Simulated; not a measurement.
# Na4Ag2Sb2, BLYP: a self-consistent calculation at fixed positions

Program: an electronic-structure code (development build), plane waves with its own PAW datasets. The cell is a known structure type with other elements put in, at an estimated volume, with no exact symmetry. It was generated, and needn't be a real material.

## Input

Lengths are in Å, energies in eV and positions fractional. Keys for the starting density, mixing and convergence are left out.

```yaml
crystal:
  lattice:
    - [4.74341295, 4.03139849, -0.02315261]
    - [4.69845795, -3.97854212, -0.02281204]
    - [0.02855649, 0.00024915, -5.82598161]
  atoms:
    - { symbol: Na, position: [0.682563, 0.967829, 0.778445] }
    - { symbol: Na, position: [0.291418, 0.069158, 0.288375] }
    - { symbol: Na, position: [0.94858, 0.689364, 0.2549] }
    - { symbol: Na, position: [0.0296, 0.329777, 0.736561] }
    - { symbol: Ag, position: [0.474931, 0.426278, 0.986007] }
    - { symbol: Ag, position: [0.459681, 0.473087, 0.461831] }
    - { symbol: Sb, position: [0.241828, 0.762149, 0.773379] }
    - { symbol: Sb, position: [0.820917, 0.198397, 0.218922] }
kpoints:
  mp_grid: { grid: [3, 3, 3], shift: [0.5, 0.0, 0.5] }
magnetization:
  spin_polarized: false
scf:
  occupations: { method: cold, width: 0.0157 }
  lower_state_search: "off"
hamiltonian:
  pseudopotentials: { kind: paw }
  xc: blyp
basis:
  ecutwfc: 420
```

## Result

- Free energy: -34174.6981 eV per cell, -4271.8373 eV per atom (its zero depends on the PAW datasets)
- Energy extrapolated to zero smearing: -34174.6981 eV per cell
- Valence electrons: 104
- k-points at the start of the run: 14
- Spin: not polarised

Electrons near each atom are the smooth valence density's integral over a sphere (radii in Å: Na 1.40, Ag 1.40, Sb 1.40). The spheres may overlap, only waves up to 11 Å⁻¹ are summed, and the values aren't ionic charges.

| Atom | Electrons |
|---|---|
| Na 1 | 8.24 |
| Na 2 | 8.26 |
| Na 3 | 8.23 |
| Na 4 | 8.24 |
| Ag 5 | 18.12 |
| Ag 6 | 18.03 |
| Sb 7 | 13.19 |
| Sb 8 | 13.20 |

Long-wave Fourier components of the smooth valence density, as the integral over the cell of the density times exp(-iG·r), in electrons:

| h k l | d, Å | Re | Im |
|---|---|---|---|
| 1 0 0 | 6.142 | -16.8 | -7.58 |
| 0 1 0 | 6.074 | -18.5 | -11.2 |
| 0 0 1 | 5.826 | 3.41 | -2.36 |
| 1 1 0 | 4.721 | 32.0 | 14.4 |
| 1 0 1 | 4.240 | 10.0 | 1.68 |
| 0 1 1 | 4.218 | -10.9 | -3.86 |
| 1 0 -1 | 4.213 | -11.1 | 7.61 |
| 0 1 -1 | 4.191 | 14.6 | -2.92 |
| 1 -1 0 | 4.005 | 7.24 | 2.65 |
| 1 1 1 | 3.685 | 2.88 | 3.44 |
| 1 1 -1 | 3.650 | 3.64 | 6.42 |
| 1 -1 1 | 3.300 | -21.4 | -10.7 |
| 1 -1 -1 | 3.300 | 14.7 | 7.62 |
| 2 0 0 | 3.071 | 10.2 | 16.3 |

This state isn't known to be the ground state.
